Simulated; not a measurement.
# CaF3V, r2SCAN: a self-consistent calculation at fixed positions

Program: an electronic-structure code (development build), plane waves with its own PAW datasets. The cell is a known structure type with other elements put in, at an estimated volume. It was generated, and needn't be a real material.

## Input

Lengths are in Å, energies in eV and positions fractional. Keys for the starting density, mixing and convergence are left out.

```yaml
crystal:
  lattice:
    - [3.859664, 0.0, 0.0]
    - [0.0, 3.859664, 0.0]
    - [0.0, 0.0, 3.859664]
  atoms:
    - { symbol: Ca, position: [0.0, 0.0, 0.0] }
    - { symbol: F, position: [0.5, 0.5, 0.0] }
    - { symbol: F, position: [0.0, 0.5, 0.5] }
    - { symbol: F, position: [0.5, 0.0, 0.5] }
    - { symbol: V, position: [0.5, 0.5, 0.5] }
kpoints:
  mp_grid: { grid: [5, 5, 5], shift: [0.0, 0.0, 0.0] }
magnetization:
  spin_polarized: false
scf:
  occupations: { method: fermi_dirac, width: 0.048 }
  lower_state_search: "off"
hamiltonian:
  pseudopotentials: { kind: paw }
  xc: r2scan
basis:
  ecutwfc: 500
```

## Result

- Free energy: -7169.9895 eV per cell, -1433.9979 eV per atom (its zero depends on the PAW datasets)
- Energy extrapolated to zero smearing: -7169.9555 eV per cell
- Valence electrons: 44
- k-points at the start of the run: 10
- Spin: not polarised

Electrons near each atom are the smooth valence density's integral over a sphere (radii in Å: Ca 1.40, F 0.96, V 1.40). The spheres may overlap, only waves up to 11 Å⁻¹ are summed, and the values aren't ionic charges.

| Atom | Electrons |
|---|---|
| Ca 1 | 8.45 |
| F 2 | 6.83 |
| F 3 | 6.83 |
| F 4 | 6.83 |
| V 5 | 13.52 |

Long-wave Fourier components of the smooth valence density, as its integral over the cell times exp(-iG·r), in electrons:

| h k l | d, Å | Re | Im |
|---|---|---|---|
| 0 0 1 | 3.860 | -9.15 | 0.00 |
| 0 1 0 | 3.860 | -9.15 | 0.00 |
| 1 0 0 | 3.860 | -9.15 | 0.00 |
| 0 1 1 | 2.729 | 7.92 | 0.00 |
| 0 1 -1 | 2.729 | 7.92 | 0.00 |
| 1 0 1 | 2.729 | 7.92 | 0.00 |
| 1 0 -1 | 2.729 | 7.92 | 0.00 |
| 1 1 0 | 2.729 | 7.92 | 0.00 |
| 1 -1 0 | 2.729 | 7.92 | 0.00 |
| 1 1 1 | 2.228 | 10.9 | 0.00 |
| 1 1 -1 | 2.228 | 10.9 | 0.00 |
| 1 -1 1 | 2.228 | 10.9 | 0.00 |
| 1 -1 -1 | 2.228 | 10.9 | 0.00 |
| 0 0 2 | 1.930 | 20.4 | 0.00 |

This state isn't known to be the ground state.
